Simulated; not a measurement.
# Cu2O2, r2SCAN: a self-consistent calculation at fixed positions

Program: an electronic-structure code (development build), plane waves with its own PAW datasets. The cell is a known structure type with other elements put in, at an estimated volume. It was generated, and needn't be a real material.

## Input

Lengths are in Å, energies in eV and positions fractional. Keys for the starting density, mixing and convergence are left out.

```yaml
crystal:
  lattice:
    - [4.19832677, 2.09916339, 2.09916339]
    - [2.09916339, 4.19832677, 2.09916339]
    - [2.09916339, 2.09916339, 4.19832677]
  atoms:
    - { symbol: Cu, position: [0.0, 0.0, 0.0], spin: 1.0 }
    - { symbol: Cu, position: [0.5, 0.5, 0.5], spin: 1.0 }
    - { symbol: O, position: [0.25, 0.25, 0.25] }
    - { symbol: O, position: [0.75, 0.75, 0.75] }
kpoints:
  mp_grid: { grid: [7, 7, 7], shift: [0.0, 0.0, 0.0] }
magnetization:
  spin_polarized: true
scf:
  occupations: { method: fermi_dirac }
hamiltonian:
  pseudopotentials: { kind: paw }
  xc: r2scan
basis:
  ecutwfc: 500
```

## Result

- Free energy: -14396.8157 eV per cell, -3599.2039 eV per atom (its zero depends on the PAW datasets)
- Energy extrapolated to zero smearing: -14396.7830 eV per cell
- Valence electrons: 50
- k-points at the start of the run: 44
- Spin: collinear
- Total spin moment of the cell: about 1.9 μB

Electrons near each atom are the smooth valence density's integral over a sphere (radii in Å: Cu 1.40, O 0.95). The spheres may overlap, only waves up to 11 Å⁻¹ are summed, and the values aren't ionic charges. The spin moments are the program's own, from other spheres that don't overlap.

| Atom | Electrons | Spin moment, μB |
|---|---|---|
| Cu 1 | 18.72 | 0.61 |
| Cu 2 | 18.72 | 0.61 |
| O 3 | 5.68 | 0.33 |
| O 4 | 5.68 | 0.33 |

Long-wave Fourier components of the smooth valence density, as its integral over the cell times exp(-iG·r), in electrons:

| h k l | d, Å | Re | Im |
|---|---|---|---|
| 2 2 2 | 2.424 | 18.5 | 0.00 |
| 1 0 1 | 2.424 | 18.5 | 0.00 |
| 1 1 0 | 2.424 | 18.5 | 0.00 |
| 0 1 1 | 2.424 | 18.5 | 0.00 |
| 2 1 1 | 2.099 | 30.1 | 0.00 |
| 1 1 2 | 2.099 | 30.1 | 0.00 |
| 1 2 1 | 2.099 | 30.1 | 0.00 |
| 2 3 3 | 1.484 | 20.6 | 0.00 |
| 3 2 3 | 1.484 | 20.6 | 0.00 |
| 3 3 2 | 1.484 | 20.6 | 0.00 |
| 1 0 -1 | 1.484 | 20.6 | 0.00 |
| 1 -1 0 | 1.484 | 20.6 | 0.00 |
| 0 1 -1 | 1.484 | 20.6 | 0.00 |
| 4 3 3 | 1.266 | 11.5 | 0.00 |

This state isn't known to be the ground state.
